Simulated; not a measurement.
# K2Al2Sb2, r2SCAN: a self-consistent calculation at fixed positions

Program: an electronic-structure code (development build), plane waves with its own PAW datasets. The cell is a known structure type with other elements put in, then strained and with its atoms displaced. It was generated, and needn't be a real material.

## Input

Lengths are in Å, energies in eV and positions fractional. Keys for the starting density, mixing and convergence are left out.

```yaml
crystal:
  lattice:
    - [1.981175, 3.342775, -0.009739]
    - [-1.980039, 3.34212, -0.038338]
    - [0.086394, -0.083853, 12.647667]
  atoms:
    - { symbol: K, position: [0.345075, 0.345553, 0.696802] }
    - { symbol: K, position: [0.627811, 0.648453, 0.209345] }
    - { symbol: Al, position: [0.958099, 0.041541, 0.993984] }
    - { symbol: Al, position: [0.002893, 0.970788, 0.488934] }
    - { symbol: Sb, position: [0.331562, 0.335677, 0.396502] }
    - { symbol: Sb, position: [0.645482, 0.733181, 0.894169] }
kpoints:
  mp_grid: { grid: [5, 5, 2], shift: [0.0, 0.0, 0.5] }
magnetization:
  spin_polarized: false
scf:
  occupations: { method: methfessel_paxton, width: 0.0373 }
  lower_state_search: "off"
hamiltonian:
  pseudopotentials: { kind: paw }
  xc: r2scan
basis:
  ecutwfc: 500
```

## Result

- Free energy: -17163.4648 eV per cell, -2860.5775 eV per atom (its zero depends on the PAW datasets)
- Energy extrapolated to zero smearing: -17163.4647 eV per cell
- Valence electrons: 54
- k-points at the start of the run: 25
- Spin: not polarised

Electrons near each atom are the smooth valence density's integral over a sphere (radii in Å: K 1.40, Al 1.40, Sb 1.40). The spheres may overlap, only waves up to 11 Å⁻¹ are summed, and the values aren't ionic charges.

| Atom | Electrons |
|---|---|
| K 1 | 7.89 |
| K 2 | 7.90 |
| Al 3 | 2.16 |
| Al 4 | 2.23 |
| Sb 5 | 13.42 |
| Sb 6 | 13.36 |

Long-wave Fourier components of the smooth valence density, as its integral over the cell times exp(-iG·r), in electrons:

| h k l | d, Å | Re | Im |
|---|---|---|---|
| 0 0 1 | 12.646 | -0.76 | -0.11 |
| 0 0 2 | 6.323 | -1.70 | 17.5 |
| 0 0 3 | 4.215 | 0.51 | 0.84 |
| 1 0 0 | 3.408 | -16.3 | -1.21 |
| 0 1 0 | 3.407 | -11.0 | 1.13 |
| 1 1 0 | 3.342 | -13.3 | 1.55 |
| 0 1 -1 | 3.305 | 5.74 | 13.9 |
| 1 0 1 | 3.295 | -2.57 | 15.3 |
| 1 0 -1 | 3.287 | 0.88 | 15.4 |
| 0 1 1 | 3.274 | 0.90 | 18.9 |
| 1 1 -1 | 3.242 | -0.38 | -12.5 |
| 1 1 1 | 3.220 | -2.07 | -17.2 |
| 0 0 4 | 3.161 | -11.2 | 18.8 |
| 0 1 -2 | 3.023 | 6.29 | 1.78 |

This state isn't known to be the ground state.
